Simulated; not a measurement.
# Sb3CuHf2, r2SCAN: a self-consistent calculation at fixed positions

Program: an electronic-structure code (development build), plane waves with its own PAW datasets. The cell is strained, with displaced atoms. It was generated, and needn't be a real material.

## Input

Lengths are in Å, energies in eV and positions fractional. Keys for the starting density, mixing and convergence are left out.

```yaml
crystal:
  lattice:
    - [3.821646, 0.033773, -0.098705]
    - [0.033773, 3.990386, 0.104113]
    - [-0.216326, 0.228176, 8.066111]
  atoms:
    - { symbol: Sb, position: [0.450859, 0.449276, 0.996104] }
    - { symbol: Cu, position: [0.997886, 0.016041, 0.013292] }
    - { symbol: Hf, position: [0.030758, 0.47865, 0.755506] }
    - { symbol: Hf, position: [0.499794, 0.972997, 0.262764] }
    - { symbol: Sb, position: [0.987109, 0.501687, 0.379916] }
    - { symbol: Sb, position: [0.45197, 0.03067, 0.611153] }
kpoints:
  mp_grid: { grid: [5, 5, 3], shift: [0.0, 0.5, 0.5] }
magnetization:
  spin_polarized: false
scf:
  occupations: { method: fermi_dirac }
  lower_state_search: "off"
hamiltonian:
  pseudopotentials: { kind: paw }
  xc: r2scan
basis:
  ecutwfc: 500
```

## Result

- Free energy: -57595.2630 eV per cell, -9599.2105 eV per atom (its zero depends on the PAW datasets)
- Energy extrapolated to zero smearing: -57595.2195 eV per cell
- Valence electrons: 116
- k-points at the start of the run: 38
- Spin: not polarised

Electrons near each atom are the smooth valence density's integral over a sphere (radii in Å: Sb 1.40, Cu 1.40, Hf 1.40). The spheres may overlap, only waves up to 11 Å⁻¹ are summed, and the values aren't ionic charges.

| Atom | Electrons |
|---|---|
| Sb 1 | 13.57 |
| Cu 2 | 18.74 |
| Hf 3 | 24.18 |
| Hf 4 | 24.09 |
| Sb 5 | 13.34 |
| Sb 6 | 13.34 |

Long-wave Fourier components of the smooth valence density, as its integral over the cell times exp(-iG·r), in electrons:

| h k l | d, Å | Re | Im |
|---|---|---|---|
| 0 0 1 | 8.049 | 10.2 | -1.69 |
| 0 0 2 | 4.024 | -11.0 | 2.65 |
| 0 1 0 | 3.985 | 5.44 | -6.32 |
| 1 0 0 | 3.817 | 5.92 | -9.20 |
| 0 1 1 | 3.652 | 10.6 | -30.2 |
| 1 0 -1 | 3.522 | 1.89 | -24.5 |
| 0 1 -1 | 3.496 | -3.55 | 22.2 |
| 1 0 1 | 3.380 | 14.3 | 21.5 |
| 0 1 2 | 2.913 | 4.89 | -23.4 |
| 1 0 -2 | 2.846 | 7.93 | -11.7 |
| 1 1 0 | 2.784 | -28.6 | 0.36 |
| 0 1 -2 | 2.757 | 9.17 | 12.8 |
| 1 -1 0 | 2.730 | -24.7 | 4.90 |
| 1 0 2 | 2.699 | 2.61 | 12.0 |

This state isn't known to be the ground state.
